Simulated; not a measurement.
# H3TiK, a composed functional: a self-consistent calculation at fixed positions

Program: an electronic-structure code (development build), plane waves with its own PAW datasets. The cell is a known structure type with other elements put in, at an estimated volume. It was generated, and needn't be a real material.

## Input

Lengths are in Å, energies in eV and positions fractional. Keys for the starting density, mixing and convergence are left out.

```yaml
crystal:
  lattice:
    - [3.99690537, 0.0, 0.0]
    - [0.0, 3.99690537, 0.0]
    - [0.0, 0.0, 3.99690537]
  atoms:
    - { symbol: H, position: [0.0, 0.5, 0.5] }
    - { symbol: H, position: [0.5, 0.0, 0.5] }
    - { symbol: H, position: [0.5, 0.5, 0.0] }
    - { symbol: Ti, position: [0.5, 0.5, 0.5] }
    - { symbol: K, position: [0.0, 0.0, 0.0] }
kpoints:
  mp_grid: { grid: [5, 5, 5], shift: [0.5, 0.5, 0.5] }
magnetization:
  spin_polarized: false
scf:
  occupations: { method: gaussian, width: 0.0436 }
  lower_state_search: "off"
hamiltonian:
  pseudopotentials: { kind: paw }
  xc: { exchange: { rpw86: 0.54, rpbe: 0.46 }, correlation: lda }
basis:
  ecutwfc: 420
```

## Result

- Free energy: -4156.5560 eV per cell, -831.3112 eV per atom (its zero depends on the PAW datasets)
- Energy extrapolated to zero smearing: -4156.5534 eV per cell
- Valence electrons: 24
- k-points at the start of the run: 10
- Spin: not polarised

Electrons near each atom are the smooth valence density's integral over a sphere (radii in Å: H 0.66, Ti 1.40, K 1.40). The spheres may overlap, only waves up to 11 Å⁻¹ are summed, and the values aren't ionic charges.

| Atom | Electrons |
|---|---|
| H 1 | 0.72 |
| H 2 | 0.72 |
| H 3 | 0.72 |
| Ti 4 | 10.72 |
| K 5 | 7.91 |

Long-wave Fourier components of the smooth valence density, as its integral over the cell times exp(-iG·r), in electrons:

| h k l | d, Å | Re | Im |
|---|---|---|---|
| 0 0 1 | 3.997 | -3.40 | 0.00 |
| 0 1 0 | 3.997 | -3.40 | 0.00 |
| 1 0 0 | 3.997 | -3.40 | 0.00 |
| 0 1 1 | 2.826 | 11.0 | 0.00 |
| 0 1 -1 | 2.826 | 11.0 | 0.00 |
| 1 0 1 | 2.826 | 11.0 | 0.00 |
| 1 0 -1 | 2.826 | 11.0 | 0.00 |
| 1 1 0 | 2.826 | 11.0 | 0.00 |
| 1 -1 0 | 2.826 | 11.0 | 0.00 |
| 1 1 1 | 2.308 | -0.12 | 0.00 |
| 1 1 -1 | 2.308 | -0.12 | 0.00 |
| 1 -1 1 | 2.308 | -0.12 | 0.00 |
| 1 -1 -1 | 2.308 | -0.12 | 0.00 |
| 0 0 2 | 1.998 | 9.47 | 0.00 |

This state isn't known to be the ground state.
